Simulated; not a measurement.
# Cl2Sn2Lu2, r2SCAN with spin-orbit coupling: a self-consistent calculation at fixed positions

Program: an electronic-structure code (development build), plane waves with its own PAW datasets. The cell is a known structure type with other elements put in, at an estimated volume. It was generated, and needn't be a real material.

## Input

Lengths are in Å, energies in eV and positions fractional. Keys for the starting density, mixing and convergence are left out.

```yaml
crystal:
  lattice:
    - [4.29284, 0.0, 0.0]
    - [0.0, 4.29284, 0.0]
    - [0.0, 0.0, 7.172145]
  atoms:
    - { symbol: Cl, position: [0.0, 0.5, 0.635] }
    - { symbol: Cl, position: [0.5, 0.0, 0.365] }
    - { symbol: Sn, position: [0.0, 0.0, 0.0] }
    - { symbol: Sn, position: [0.5, 0.5, 0.0] }
    - { symbol: Lu, position: [0.0, 0.5, 0.178] }
    - { symbol: Lu, position: [0.5, 0.0, 0.822] }
kpoints:
  mp_grid: { grid: [4, 4, 3], shift: [0.5, 0.5, 0.0] }
magnetization:
  noncollinear: true
  spin_orbit: true
scf:
  occupations: { method: fermi_dirac, width: 0.0404 }
hamiltonian:
  pseudopotentials: { kind: paw_fr }
  xc: r2scan
basis:
  ecutwfc: 500
```

## Result

- Free energy: -43657.8516 eV per cell, -7276.3086 eV per atom (its zero depends on the PAW datasets)
- Energy extrapolated to zero smearing: -43657.8491 eV per cell
- Valence electrons: 92
- k-points at the start of the run: 6
- Spin: spinor wavefunctions, with every site's spin moment under 0.01 μB

Electrons near each atom are the smooth valence density's integral over a sphere (radii in Å: Cl 1.28, Sn 1.40, Lu 1.40). The spheres may overlap, only waves up to 11 Å⁻¹ are summed, and the values aren't ionic charges.

| Atom | Electrons |
|---|---|
| Cl 1 | 6.19 |
| Cl 2 | 6.19 |
| Sn 3 | 13.11 |
| Sn 4 | 13.11 |
| Lu 5 | 23.46 |
| Lu 6 | 23.46 |

Long-wave Fourier components of the smooth valence density, as its integral over the cell times exp(-iG·r), in electrons:

| h k l | d, Å | Re | Im |
|---|---|---|---|
| 0 0 1 | 7.172 | 37.0 | 0.00 |
| 0 1 1 | 3.683 | 0.00 | 27.5 |
| 0 1 -1 | 3.683 | 0.00 | -27.5 |
| 1 0 1 | 3.683 | 0.00 | -27.5 |
| 1 0 -1 | 3.683 | 0.00 | 27.5 |
| 0 0 2 | 3.586 | -5.21 | 0.00 |
| 1 1 0 | 3.035 | -25.1 | 0.00 |
| 1 -1 0 | 3.035 | -25.1 | 0.00 |
| 1 1 1 | 2.795 | 5.07 | 0.00 |
| 1 1 -1 | 2.795 | 5.07 | 0.00 |
| 1 -1 1 | 2.795 | 5.07 | 0.00 |
| 1 -1 -1 | 2.795 | 5.07 | 0.00 |
| 0 1 2 | 2.752 | 0.00 | 32.1 |
| 0 1 -2 | 2.752 | 0.00 | -32.1 |

This state isn't known to be the ground state.
